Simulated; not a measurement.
# LuAs, PBE: a self-consistent calculation at fixed positions

Program: an electronic-structure code (development build), plane waves with its own PAW datasets. The cell is a known structure type with other elements put in, then strained and with its atoms displaced. It was generated, and needn't be a real material.

## Input

Lengths are in Å, energies in eV and positions fractional. Keys for the starting density, mixing and convergence are left out.

```yaml
crystal:
  lattice:
    - [-0.035687, 2.81901, 2.7959]
    - [2.758537, -0.006851, 2.767064]
    - [2.752375, 2.784011, -0.000688]
  atoms:
    - { symbol: Lu, position: [0.939564, 0.90972, 0.052353] }
    - { symbol: As, position: [0.564256, 0.433078, 0.593023] }
kpoints:
  mp_grid: { grid: [6, 6, 6], shift: [0.0, 0.5, 0.0] }
magnetization:
  spin_polarized: false
scf:
  occupations: { method: cold, width: 0.0989 }
  lower_state_search: "off"
hamiltonian:
  pseudopotentials: { kind: paw }
  xc: pbe
basis:
  ecutwfc: 420
```

## Result

- Free energy: -19589.9698 eV per cell, -9794.9849 eV per atom (its zero depends on the PAW datasets)
- Energy extrapolated to zero smearing: -19589.9698 eV per cell
- Valence electrons: 40
- k-points at the start of the run: 108
- Spin: not polarised

Electrons near each atom are the smooth valence density's integral over a sphere (radii in Å: Lu 1.40, As 1.40). The spheres may overlap, only waves up to 11 Å⁻¹ are summed, and the values aren't ionic charges.

| Atom | Electrons |
|---|---|
| Lu 1 | 23.18 |
| As 2 | 14.57 |

Long-wave Fourier components of the smooth valence density, as its integral over the cell times exp(-iG·r), in electrons:

| h k l | d, Å | Re | Im |
|---|---|---|---|
| 1 0 0 | 3.256 | 6.86 | 10.9 |
| 0 1 0 | 3.211 | 5.37 | 5.26 |
| 0 0 1 | 3.202 | 8.04 | 0.09 |
| 1 1 1 | 3.201 | 5.61 | 16.1 |
| 1 0 1 | 2.805 | 21.7 | -7.25 |
| 1 1 0 | 2.782 | 19.2 | 13.4 |
| 0 1 1 | 2.773 | 25.4 | 2.29 |
| 1 -1 0 | 1.987 | 17.0 | -7.51 |
| 2 1 1 | 1.985 | 10.7 | 4.62 |
| 1 0 -1 | 1.974 | 16.3 | 9.30 |
| 0 1 -1 | 1.965 | 11.4 | 15.4 |
| 1 1 2 | 1.957 | 14.6 | -2.87 |
| 1 2 1 | 1.954 | 11.5 | 10.3 |
| 2 0 1 | 1.702 | 8.45 | 10.1 |

This state isn't known to be the ground state.
